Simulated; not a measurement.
# O2NiNa, r2SCAN: a self-consistent calculation at fixed positions

Program: an electronic-structure code (development build), plane waves with its own PAW datasets. The cell is strained, with displaced atoms. It was generated, and needn't be a real material.

## Input

Lengths are in Å, energies in eV and positions fractional. Keys for the starting density, mixing and convergence are left out.

```yaml
crystal:
  lattice:
    - [0.076176, 2.871943, -0.027048]
    - [2.690347, -1.36499, -0.003461]
    - [-0.652718, 1.466649, -5.28244]
  atoms:
    - { symbol: O, position: [0.299845, 0.760534, 0.206049] }
    - { symbol: O, position: [0.725731, 0.236771, 0.79885] }
    - { symbol: Ni, position: [0.002908, 0.009292, 0.993947] }
    - { symbol: Na, position: [0.499527, 0.484454, 0.51351] }
kpoints:
  mp_grid: { grid: [7, 7, 4], shift: [0.0, 0.0, 0.5] }
magnetization:
  spin_polarized: false
scf:
  occupations: { method: fermi_dirac }
  lower_state_search: "off"
hamiltonian:
  pseudopotentials: { kind: paw }
  xc: r2scan
basis:
  ecutwfc: 500
```

## Result

- Free energy: -8470.8313 eV per cell, -2117.7078 eV per atom (its zero depends on the PAW datasets)
- Energy extrapolated to zero smearing: -8470.7742 eV per cell
- Valence electrons: 39
- k-points at the start of the run: 98
- Spin: not polarised

Electrons near each atom are the smooth valence density's integral over a sphere (radii in Å: O 0.95, Ni 1.38, Na 1.40). The spheres may overlap, only waves up to 11 Å⁻¹ are summed, and the values aren't ionic charges.

| Atom | Electrons |
|---|---|
| O 1 | 5.62 |
| O 2 | 5.68 |
| Ni 3 | 18.01 |
| Na 4 | 8.57 |

Long-wave Fourier components of the smooth valence density, as its integral over the cell times exp(-iG·r), in electrons:

| h k l | d, Å | Re | Im |
|---|---|---|---|
| 0 0 1 | 5.272 | 11.4 | 1.22 |
| 0 1 0 | 2.704 | 6.99 | -1.37 |
| 0 0 2 | 2.636 | 11.9 | 0.11 |
| 1 0 0 | 2.544 | 4.35 | -0.08 |
| 0 1 -1 | 2.538 | 11.0 | -0.24 |
| 1 0 1 | 2.494 | 10.6 | 0.49 |
| 1 -1 1 | 2.453 | 5.07 | 2.11 |
| 1 -1 0 | 2.375 | 10.5 | 0.56 |
| 0 1 1 | 2.293 | 24.3 | -0.20 |
| 1 0 -1 | 2.131 | 22.3 | -0.50 |
| 1 -1 2 | 2.099 | 22.0 | -0.88 |
| 1 0 2 | 2.045 | 3.22 | 1.74 |
| 0 1 -2 | 2.017 | 1.63 | -2.98 |
| 1 -1 -1 | 1.960 | 2.54 | 0.28 |

This state isn't known to be the ground state.
